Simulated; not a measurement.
# O7As2Cl2Sn4, PBE: a self-consistent calculation at fixed positions

Program: an electronic-structure code (development build), plane waves with its own PAW datasets. The cell is a crystal's, with a point defect. It was generated, and needn't be a real material.

## Input

Lengths are in Å, energies in eV and positions fractional. Keys for the starting density, mixing and convergence are left out.

```yaml
crystal:
  lattice:
    - [-14.476996, -0.092914, 0.498754]
    - [-0.174859, -0.116594, 4.830179]
    - [-0.057628, 4.340901, 2.30842]
  atoms:
    - { symbol: O, position: [0.84463, 0.296288, 0.591559] }
    - { symbol: O, position: [0.664266, 0.266261, 0.597158] }
    - { symbol: O, position: [0.32892, 0.898775, 0.41402] }
    - { symbol: O, position: [0.758184, 0.94829, 0.074245] }
    - { symbol: O, position: [0.250634, 0.994595, 0.931289] }
    - { symbol: As, position: [0.749173, 0.060502, 0.748639] }
    - { symbol: As, position: [0.254992, 0.755892, 0.265652] }
    - { symbol: Cl, position: [0.996407, 0.511674, 0.954911] }
    - { symbol: Cl, position: [0.494718, 0.492202, 0.013165] }
    - { symbol: O, position: [0.760924, 0.765596, 0.679] }
    - { symbol: O, position: [0.253195, 0.4379, 0.339895] }
    - { symbol: Sn, position: [0.893506, 0.809897, 0.379725] }
    - { symbol: Sn, position: [0.112264, 0.187839, 0.5694] }
    - { symbol: Sn, position: [0.615383, 0.798549, 0.40778] }
    - { symbol: Sn, position: [0.387495, 0.199383, 0.625218] }
kpoints:
  mp_grid: { grid: [2, 4, 4], shift: [0.0, 0.5, 0.0] }
magnetization:
  spin_polarized: false
scf:
  occupations: { method: fermi_dirac }
  lower_state_search: "off"
hamiltonian:
  pseudopotentials: { kind: paw }
  xc: pbe
total_charge: -2
basis:
  ecutwfc: 420
```

## Result

- Free energy: -39915.2483 eV per cell, -2661.0166 eV per atom (its zero depends on the PAW datasets)
- Energy extrapolated to zero smearing: -39915.1469 eV per cell
- Valence electrons: 144
- k-points at the start of the run: 16
- Spin: not polarised

Electrons near each atom are the smooth valence density's integral over a sphere (radii in Å: O 0.95, As 1.40, Cl 1.28, Sn 1.40). The spheres may overlap, only waves up to 11 Å⁻¹ are summed, and the values aren't ionic charges.

| Atom | Electrons |
|---|---|
| O 1 | 5.70 |
| O 2 | 6.05 |
| O 3 | 5.80 |
| O 4 | 6.20 |
| O 5 | 6.00 |
| As 6 | 19.04 |
| As 7 | 18.39 |
| Cl 8 | 6.20 |
| Cl 9 | 6.19 |
| O 10 | 5.89 |
| O 11 | 6.28 |
| Sn 12 | 12.01 |
| Sn 13 | 12.01 |
| Sn 14 | 12.00 |
| Sn 15 | 12.05 |

Long-wave Fourier components of the smooth valence density, as its integral over the cell times exp(-iG·r), in electrons:

| h k l | d, Å | Re | Im |
|---|---|---|---|
| 1 0 0 | 14.449 | -1.99 | 4.49 |
| 2 0 0 | 7.224 | -37.3 | 7.87 |
| 3 0 0 | 4.816 | 6.74 | 2.01 |
| 0 0 1 | 4.395 | -33.2 | 3.30 |
| 0 1 0 | 4.312 | 23.5 | 5.61 |
| 1 0 -1 | 4.217 | 20.6 | -1.58 |
| 1 1 0 | 4.211 | -6.84 | 9.21 |
| 1 0 1 | 4.192 | -19.0 | -1.21 |
| 0 1 1 | 4.142 | 28.6 | 15.6 |
| 1 -1 0 | 4.057 | 4.37 | 10.1 |
| 1 1 1 | 4.041 | 10.2 | -2.23 |
| 1 -1 -1 | 3.925 | -12.1 | -4.94 |
| 2 1 0 | 3.819 | -28.0 | -6.78 |
| 2 0 -1 | 3.773 | 5.70 | 0.36 |

This state isn't known to be the ground state.
